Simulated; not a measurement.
# Si2Pt2La, r2SCAN with spin-orbit coupling: a self-consistent calculation at fixed positions

Program: an electronic-structure code (development build), plane waves with its own PAW datasets. The cell is strained, with displaced atoms. It was generated, and needn't be a real material.

## Input

Lengths are in Å, energies in eV and positions fractional. Keys for the starting density, mixing and convergence are left out.

```yaml
crystal:
  lattice:
    - [-0.03398, 4.297157, -0.117132]
    - [4.145895, -0.03398, 0.032518]
    - [2.018683, 2.265851, -4.854992]
  atoms:
    - { symbol: Si, position: [0.441702, 0.397073, 0.216547] }
    - { symbol: Si, position: [0.627004, 0.633369, 0.731053] }
    - { symbol: Pt, position: [0.730362, 0.232954, 0.528456] }
    - { symbol: Pt, position: [0.221191, 0.776068, 0.55215] }
    - { symbol: La, position: [0.986217, 0.007449, 0.997689] }
kpoints:
  mp_grid: { grid: [5, 5, 4], shift: [0.0, 0.5, 0.5] }
magnetization:
  noncollinear: true
  spin_orbit: true
scf:
  occupations: { method: gaussian, width: 0.0818 }
hamiltonian:
  pseudopotentials: { kind: paw_fr }
  xc: r2scan
basis:
  ecutwfc: 500
```

## Result

- Free energy: -32556.2446 eV per cell, -6511.2489 eV per atom (its zero depends on the PAW datasets)
- Energy extrapolated to zero smearing: -32556.2418 eV per cell
- Valence electrons: 55
- k-points at the start of the run: 50
- Spin: spinor wavefunctions, with every site's spin moment under 0.01 μB

Electrons near each atom are the smooth valence density's integral over a sphere (radii in Å: Si 1.40, Pt 1.40, La 1.40). The spheres may overlap, only waves up to 11 Å⁻¹ are summed, and the values aren't ionic charges.

| Atom | Electrons |
|---|---|
| Si 1 | 3.61 |
| Si 2 | 4.40 |
| Pt 3 | 17.40 |
| Pt 4 | 17.39 |
| La 5 | 8.35 |

Long-wave Fourier components of the smooth valence density, as its integral over the cell times exp(-iG·r), in electrons:

| h k l | d, Å | Re | Im |
|---|---|---|---|
| 0 0 1 | 4.807 | -20.9 | 7.51 |
| 1 0 1 | 4.002 | 4.86 | 0.63 |
| 1 0 0 | 3.841 | 3.41 | 1.29 |
| 0 1 0 | 3.827 | 6.51 | -0.11 |
| 0 1 1 | 3.786 | -2.17 | 1.16 |
| 1 -1 0 | 3.005 | -15.1 | -3.65 |
| 1 1 1 | 2.959 | -15.2 | 2.65 |
| 1 0 2 | 2.638 | 2.01 | 1.28 |
| 1 -1 1 | 2.606 | 21.5 | -0.89 |
| 0 1 -1 | 2.554 | 2.51 | -0.61 |
| 1 1 2 | 2.551 | 19.1 | -6.41 |
| 0 1 2 | 2.517 | 7.78 | -2.47 |
| 1 0 -1 | 2.503 | 1.48 | -0.72 |
| 1 -1 -1 | 2.493 | 18.5 | 7.52 |

This state isn't known to be the ground state.
